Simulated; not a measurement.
# Ba2F6HfOs, PBE: a self-consistent calculation at fixed positions

Program: an electronic-structure code (development build), plane waves with its own PAW datasets. The cell is a known structure type with other elements put in, then strained and with its atoms displaced. It was generated, and needn't be a real material.

## Input

Lengths are in Å, energies in eV and positions fractional. Keys for the starting density, mixing and convergence are left out.

```yaml
crystal:
  lattice:
    - [0.022552, 4.383304, 4.266333]
    - [4.214794, 0.047823, 4.241063]
    - [4.231553, 4.374793, 0.031063]
  atoms:
    - { symbol: Ba, position: [0.241466, 0.241745, 0.273568] }
    - { symbol: Ba, position: [0.74398, 0.778484, 0.753432] }
    - { symbol: F, position: [0.775485, 0.211033, 0.246123] }
    - { symbol: F, position: [0.26032, 0.776692, 0.199281] }
    - { symbol: F, position: [0.234402, 0.755941, 0.795879] }
    - { symbol: F, position: [0.780208, 0.199714, 0.783699] }
    - { symbol: F, position: [0.204235, 0.245647, 0.733679] }
    - { symbol: F, position: [0.767905, 0.771861, 0.244379] }
    - { symbol: Hf, position: [0.477282, 0.484292, 0.521138] }
    - { symbol: Os, position: [0.994259, 0.982019, 0.003395] }
kpoints:
  mp_grid: { grid: [4, 4, 4], shift: [0.5, 0.5, 0.5] }
magnetization:
  spin_polarized: false
scf:
  occupations: { method: fermi_dirac }
  lower_state_search: "off"
hamiltonian:
  pseudopotentials: { kind: paw }
  xc: pbe
basis:
  ecutwfc: 420
```

## Result

- Free energy: -43852.6477 eV per cell, -4385.2648 eV per atom (its zero depends on the PAW datasets)
- Energy extrapolated to zero smearing: -43852.4729 eV per cell
- Valence electrons: 104
- k-points at the start of the run: 32
- Spin: not polarised

Electrons near each atom are the smooth valence density's integral over a sphere (radii in Å: Ba 1.40, F 0.96, Hf 1.40, Os 1.40). The spheres may overlap, only waves up to 11 Å⁻¹ are summed, and the values aren't ionic charges.

| Atom | Electrons |
|---|---|
| Ba 1 | 7.41 |
| Ba 2 | 7.42 |
| F 3 | 6.76 |
| F 4 | 6.74 |
| F 5 | 6.84 |
| F 6 | 6.80 |
| F 7 | 6.77 |
| F 8 | 6.82 |
| Hf 9 | 23.99 |
| Os 10 | 16.08 |

Long-wave Fourier components of the smooth valence density, as its integral over the cell times exp(-iG·r), in electrons:

| h k l | d, Å | Re | Im |
|---|---|---|---|
| 1 1 1 | 4.966 | -2.88 | -0.44 |
| 1 0 0 | 4.931 | -3.92 | -2.62 |
| 0 0 1 | 4.918 | -4.92 | 2.62 |
| 0 1 0 | 4.893 | -1.80 | -0.48 |
| 1 0 1 | 4.355 | 34.0 | 1.53 |
| 1 1 0 | 4.238 | 33.5 | 6.83 |
| 0 1 1 | 4.212 | 34.4 | 4.03 |
| 2 1 1 | 3.057 | 24.1 | 4.14 |
| 1 1 2 | 3.041 | 23.4 | 2.34 |
| 0 1 -1 | 3.017 | 23.1 | 9.06 |
| 1 -1 0 | 3.014 | 23.4 | 5.81 |
| 1 2 1 | 2.989 | 22.8 | 4.52 |
| 1 0 -1 | 2.985 | 21.9 | 3.01 |
| 2 1 2 | 2.628 | -4.94 | 0.47 |

This state isn't known to be the ground state.
